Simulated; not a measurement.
# Sc2Cd6, r2SCAN: a self-consistent calculation at fixed positions

Program: an electronic-structure code (development build), plane waves with its own PAW datasets. The cell is strained, with displaced atoms. It was generated, and needn't be a real material.

## Input

Lengths are in Å, energies in eV and positions fractional. Keys for the starting density, mixing and convergence are left out.

```yaml
crystal:
  lattice:
    - [3.221369, 5.625469, 0.042599]
    - [-3.295484, 5.668259, 0.008829]
    - [0.02589, 0.022764, 4.939903]
  atoms:
    - { symbol: Sc, position: [0.343878, 0.336689, 0.271887] }
    - { symbol: Sc, position: [0.682152, 0.677817, 0.716189] }
    - { symbol: Cd, position: [0.821861, 0.828751, 0.22878] }
    - { symbol: Cd, position: [0.13267, 0.682449, 0.755856] }
    - { symbol: Cd, position: [0.314723, 0.847321, 0.243656] }
    - { symbol: Cd, position: [0.141963, 0.180715, 0.736065] }
    - { symbol: Cd, position: [0.845777, 0.31391, 0.255057] }
    - { symbol: Cd, position: [0.654989, 0.19919, 0.76396] }
kpoints:
  mp_grid: { grid: [3, 3, 4], shift: [0.5, 0.5, 0.0] }
magnetization:
  spin_polarized: false
scf:
  occupations: { method: fermi_dirac, width: 0.0257 }
  lower_state_search: "off"
hamiltonian:
  pseudopotentials: { kind: paw }
  xc: r2scan
basis:
  ecutwfc: 500
```

## Result

- Free energy: -53891.7081 eV per cell, -6736.4635 eV per atom (its zero depends on the PAW datasets)
- Energy extrapolated to zero smearing: -53891.6976 eV per cell
- Valence electrons: 142
- k-points at the start of the run: 19
- Spin: not polarised

Electrons near each atom are the smooth valence density's integral over a sphere (radii in Å: Sc 1.40, Cd 1.40). The spheres may overlap, only waves up to 11 Å⁻¹ are summed, and the values aren't ionic charges.

| Atom | Electrons |
|---|---|
| Sc 1 | 9.32 |
| Sc 2 | 9.35 |
| Cd 3 | 18.80 |
| Cd 4 | 18.78 |
| Cd 5 | 18.73 |
| Cd 6 | 18.77 |
| Cd 7 | 18.78 |
| Cd 8 | 18.78 |

Long-wave Fourier components of the smooth valence density, as its integral over the cell times exp(-iG·r), in electrons:

| h k l | d, Å | Re | Im |
|---|---|---|---|
| 0 1 0 | 5.676 | 8.64 | -2.53 |
| 1 1 0 | 5.646 | 8.78 | 0.02 |
| 1 0 0 | 5.612 | 14.9 | 2.75 |
| 0 0 1 | 4.939 | -0.01 | -0.08 |
| 1 1 1 | 3.735 | -12.0 | 4.33 |
| 0 1 -1 | 3.735 | -11.1 | 7.11 |
| 1 0 1 | 3.733 | 10.6 | 5.17 |
| 0 1 1 | 3.718 | 15.8 | -1.80 |
| 1 1 -1 | 3.701 | 15.8 | 4.84 |
| 1 0 -1 | 3.683 | -9.78 | -1.12 |
| 1 2 0 | 3.278 | -16.0 | -12.0 |
| 1 -1 0 | 3.258 | -13.8 | -4.82 |
| 2 1 0 | 3.241 | -15.5 | -5.51 |
| 0 2 0 | 2.838 | -54.2 | 5.55 |

This state isn't known to be the ground state.
